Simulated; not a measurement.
# Ba2S2Co2, BLYP: a self-consistent calculation at fixed positions

Program: an electronic-structure code (development build), plane waves with its own PAW datasets. The cell is a known structure type with other elements put in, at an estimated volume. It was generated, and needn't be a real material.

## Input

Lengths are in Å, energies in eV and positions fractional. Keys for the starting density, mixing and convergence are left out.

```yaml
crystal:
  lattice:
    - [2.19714458, 3.80556299, 0.0]
    - [-2.19714458, 3.80556299, 0.0]
    - [0.0, 0.0, 9.69909095]
  atoms:
    - { symbol: Ba, position: [0.0, 0.0, 0.0] }
    - { symbol: Ba, position: [0.0, 0.0, 0.5] }
    - { symbol: S, position: [0.3333, 0.3334, 0.25] }
    - { symbol: S, position: [0.6666, 0.6667, 0.75] }
    - { symbol: Co, position: [0.3333, 0.3334, 0.75] }
    - { symbol: Co, position: [0.6666, 0.6667, 0.25] }
kpoints:
  mp_grid: { grid: [5, 5, 2], shift: [0.0, 0.0, 0.0] }
magnetization:
  spin_polarized: false
scf:
  occupations: { method: fermi_dirac }
  lower_state_search: "off"
hamiltonian:
  pseudopotentials: { kind: paw }
  xc: blyp
basis:
  ecutwfc: 420
```

## Result

- Free energy: -24022.3758 eV per cell, -4003.7293 eV per atom (its zero depends on the PAW datasets)
- Energy extrapolated to zero smearing: -24022.2254 eV per cell
- Valence electrons: 66
- k-points at the start of the run: 18
- Spin: not polarised

Electrons near each atom are the smooth valence density's integral over a sphere (radii in Å: Ba 1.40, S 1.32, Co 1.39). The spheres may overlap, only waves up to 11 Å⁻¹ are summed, and the values aren't ionic charges.

| Atom | Electrons |
|---|---|
| Ba 1 | 7.36 |
| Ba 2 | 7.36 |
| S 3 | 5.26 |
| S 4 | 5.26 |
| Co 5 | 16.32 |
| Co 6 | 16.32 |

Long-wave Fourier components of the smooth valence density, as its integral over the cell times exp(-iG·r), in electrons:

| h k l | d, Å | Re | Im |
|---|---|---|---|
| 0 0 2 | 4.849 | -26.5 | 0.00 |
| 0 1 0 | 3.806 | -7.93 | 0.01 |
| 1 0 0 | 3.806 | -7.93 | -0.01 |
| 1 1 0 | 3.806 | -7.91 | 0.00 |
| 0 1 1 | 3.543 | 17.8 | -0.01 |
| 0 1 -1 | 3.543 | -17.8 | 0.01 |
| 1 0 1 | 3.543 | 17.8 | 0.01 |
| 1 0 -1 | 3.543 | -17.8 | -0.01 |
| 1 1 1 | 3.543 | -17.8 | 0.00 |
| 1 1 -1 | 3.543 | 17.8 | 0.00 |
| 0 1 2 | 2.994 | 22.1 | 0.00 |
| 0 1 -2 | 2.994 | 22.1 | 0.00 |
| 1 0 2 | 2.994 | 22.1 | 0.00 |
| 1 0 -2 | 2.994 | 22.1 | 0.00 |

This state isn't known to be the ground state.
